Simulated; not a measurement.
# Eu4Pd4Ge4, a composed functional +U: a self-consistent calculation at fixed positions

Program: an electronic-structure code (development build), plane waves with its own PAW datasets. The cell is strained, with displaced atoms. It was generated, and needn't be a real material.

## Input

Lengths are in Å, energies in eV and positions fractional. Keys for the starting density, mixing and convergence are left out.

```yaml
crystal:
  lattice:
    - [6.221845, 0.157494, -0.111754]
    - [0.156347, 6.041305, -0.071649]
    - [-2.614141, -0.144892, 7.157913]
  symmetry: { detect: false, time_reversal: true }
  atoms:
    - { symbol: Eu, position: [0.331295, 0.117607, 0.137919] }
    - { symbol: Eu, position: [0.183829, 0.618143, 0.382539] }
    - { symbol: Eu, position: [0.699018, 0.884883, 0.887087] }
    - { symbol: Eu, position: [0.828012, 0.383329, 0.621845] }
    - { symbol: Pd, position: [0.926957, 0.094123, 0.31347] }
    - { symbol: Pd, position: [0.573495, 0.595693, 0.17612] }
    - { symbol: Pd, position: [0.091055, 0.907495, 0.68034] }
    - { symbol: Pd, position: [0.420336, 0.4023, 0.822187] }
    - { symbol: Ge, position: [0.330108, 0.145329, 0.562204] }
    - { symbol: Ge, position: [0.192377, 0.624653, 0.95616] }
    - { symbol: Ge, position: [0.68729, 0.837842, 0.437552] }
    - { symbol: Ge, position: [0.809041, 0.389253, 0.064804] }
kpoints:
  mp_grid: { grid: [3, 3, 3], shift: [0.0, 0.5, 0.0] }
magnetization:
  spin_polarized: false
scf:
  occupations: { method: fermi_dirac }
hamiltonian:
  pseudopotentials: { kind: paw }
  xc: { exchange: { rpw86: 0.73, b88: 0.27 }, correlation: pbe }
  hubbard: { projectors: atomic, sites: [{ species: Eu, l: f, u_eff: 3.87 }] }
basis:
  ecutwfc: 420
```

## Result

- Free energy: -80581.4715 eV per cell, -6715.1226 eV per atom (its zero depends on the PAW datasets)
- Energy extrapolated to zero smearing: -80581.1812 eV per cell
- Valence electrons: 196
- k-points at the start of the run: 14
- Spin: not polarised

Electrons near each atom are the smooth valence density's integral over a sphere (radii in Å: Eu 1.40, Pd 1.40, Ge 1.40). The spheres may overlap, only waves up to 11 Å⁻¹ are summed, and the values aren't ionic charges.

| Atom | Electrons |
|---|---|
| Eu 1 | 14.64 |
| Eu 2 | 14.67 |
| Eu 3 | 14.64 |
| Eu 4 | 14.65 |
| Pd 5 | 17.39 |
| Pd 6 | 17.65 |
| Pd 7 | 17.37 |
| Pd 8 | 17.51 |
| Ge 9 | 13.14 |
| Ge 10 | 13.23 |
| Ge 11 | 13.14 |
| Ge 12 | 13.29 |

Eigenvalues of the Hubbard occupation matrices (for one spin):

- Eu 1 4f: 0.01 0.01 0.01 0.20 1.00 1.00 1.00
- Eu 2 4f: 0.01 0.01 0.01 0.19 1.00 1.00 1.00
- Eu 3 4f: 0.01 0.01 0.01 0.21 1.00 1.00 1.00
- Eu 4 4f: 0.01 0.01 0.01 0.20 1.00 1.00 1.00

Long-wave Fourier components of the smooth valence density, as its integral over the cell times exp(-iG·r), in electrons:

| h k l | d, Å | Re | Im |
|---|---|---|---|
| 0 0 1 | 7.109 | 0.79 | -3.17 |
| 0 1 0 | 6.034 | -3.75 | 1.20 |
| 1 0 0 | 5.802 | -1.41 | -0.95 |
| 1 0 -1 | 5.582 | -30.4 | 1.17 |
| 0 1 -1 | 4.651 | -24.2 | 0.44 |
| 0 1 1 | 4.551 | -20.2 | 1.19 |
| 1 1 0 | 4.269 | 12.3 | 0.26 |
| 1 1 -1 | 4.217 | 23.7 | 2.39 |
| 1 -1 0 | 4.101 | 16.9 | -2.23 |
| 1 -1 -1 | 3.988 | -20.5 | 1.94 |
| 1 0 1 | 3.866 | -8.82 | 2.86 |
| 1 0 -2 | 3.675 | 0.26 | 0.86 |
| 0 0 2 | 3.554 | -0.93 | -3.02 |
| 1 1 1 | 3.277 | -15.6 | 2.92 |

A later search on this cell and these settings reached a state 1.9 meV per atom lower, so the state above isn't the ground state.
